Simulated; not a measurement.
# CuS7Sm4, r2SCAN: a self-consistent calculation at fixed positions

Program: an electronic-structure code (development build), plane waves with its own PAW datasets. The system is an isolated atom, molecule or cluster in a periodic box.

## Input

Lengths are in Å, energies in eV and positions fractional. Keys for the starting density, mixing and convergence are left out.

```yaml
crystal:
  lattice:
    - [12.389128, 0.0, 0.0]
    - [0.0, 14.539739, 0.0]
    - [0.0, 0.0, 13.276586]
  atoms:
    - { symbol: Cu, position: [0.48265018, 0.513302403, 0.560863042] }
    - { symbol: S, position: [0.346747414, 0.606559574, 0.516265945] }
    - { symbol: Sm, position: [0.308687734, 0.595126914, 0.71216878] }
    - { symbol: Sm, position: [0.499050443, 0.73080307, 0.537435823] }
    - { symbol: S, position: [0.638711237, 0.594832788, 0.54145549] }
    - { symbol: S, position: [0.448671954, 0.461435046, 0.717335007] }
    - { symbol: Sm, position: [0.69708714, 0.442250474, 0.455311664] }
    - { symbol: S, position: [0.49353343, 0.393009804, 0.458074003] }
    - { symbol: Sm, position: [0.50563172, 0.305031615, 0.628893668] }
    - { symbol: S, position: [0.682964319, 0.527679855, 0.282664993] }
    - { symbol: S, position: [0.30291286, 0.258108216, 0.631303884] }
    - { symbol: S, position: [0.536076219, 0.741891784, 0.341460156] }
kpoints:
  mp_grid: { grid: [1, 1, 1], shift: [0.0, 0.0, 0.0] }
magnetization:
  spin_polarized: false
scf:
  occupations: { method: gaussian, width: 0.0337 }
hamiltonian:
  pseudopotentials: { kind: paw }
  xc: r2scan
total_charge: 1
basis:
  ecutwfc: 500
```

## Result

- Free energy: -45986.3626 eV per cell, -3832.1969 eV per atom (its zero depends on the PAW datasets)
- Energy extrapolated to zero smearing: -45986.3427 eV per cell
- Valence electrons: 124
- k-points at the start of the run: 1
- Spin: not polarised

Electrons near each atom are the smooth valence density's integral over a sphere (radii in Å: Cu 1.40, S 1.32, Sm 1.40). The spheres may overlap, only waves up to 11 Å⁻¹ are summed, and the values aren't ionic charges.

| Atom | Electrons |
|---|---|
| Cu 1 | 19.00 |
| S 2 | 5.38 |
| Sm 3 | 13.74 |
| Sm 4 | 13.75 |
| S 5 | 5.37 |
| S 6 | 5.40 |
| Sm 7 | 13.76 |
| S 8 | 5.40 |
| Sm 9 | 13.76 |
| S 10 | 5.01 |
| S 11 | 5.07 |
| S 12 | 5.00 |

Long-wave Fourier components of the smooth valence density, as its integral over the cell times exp(-iG·r), in electrons:

| h k l | d, Å | Re | Im |
|---|---|---|---|
| 0 1 0 | 14.540 | -78.7 | 8.29 |
| 0 0 1 | 13.277 | -87.0 | 31.1 |
| 1 0 0 | 12.389 | -87.3 | -2.81 |
| 0 1 1 | 9.804 | 60.3 | -24.6 |
| 0 1 -1 | 9.804 | 48.0 | 13.6 |
| 1 1 0 | 9.430 | 56.8 | -9.64 |
| 1 -1 0 | 9.430 | 47.1 | 3.91 |
| 1 0 1 | 9.058 | 92.7 | -28.7 |
| 1 0 -1 | 9.058 | 36.3 | 18.6 |
| 1 1 1 | 7.688 | -69.1 | 33.9 |
| 1 1 -1 | 7.688 | -11.8 | -4.80 |
| 1 -1 1 | 7.688 | -47.5 | 13.6 |
| 1 -1 -1 | 7.688 | -23.3 | -12.1 |
| 0 2 0 | 7.270 | 12.9 | -5.61 |

This state isn't known to be the ground state.
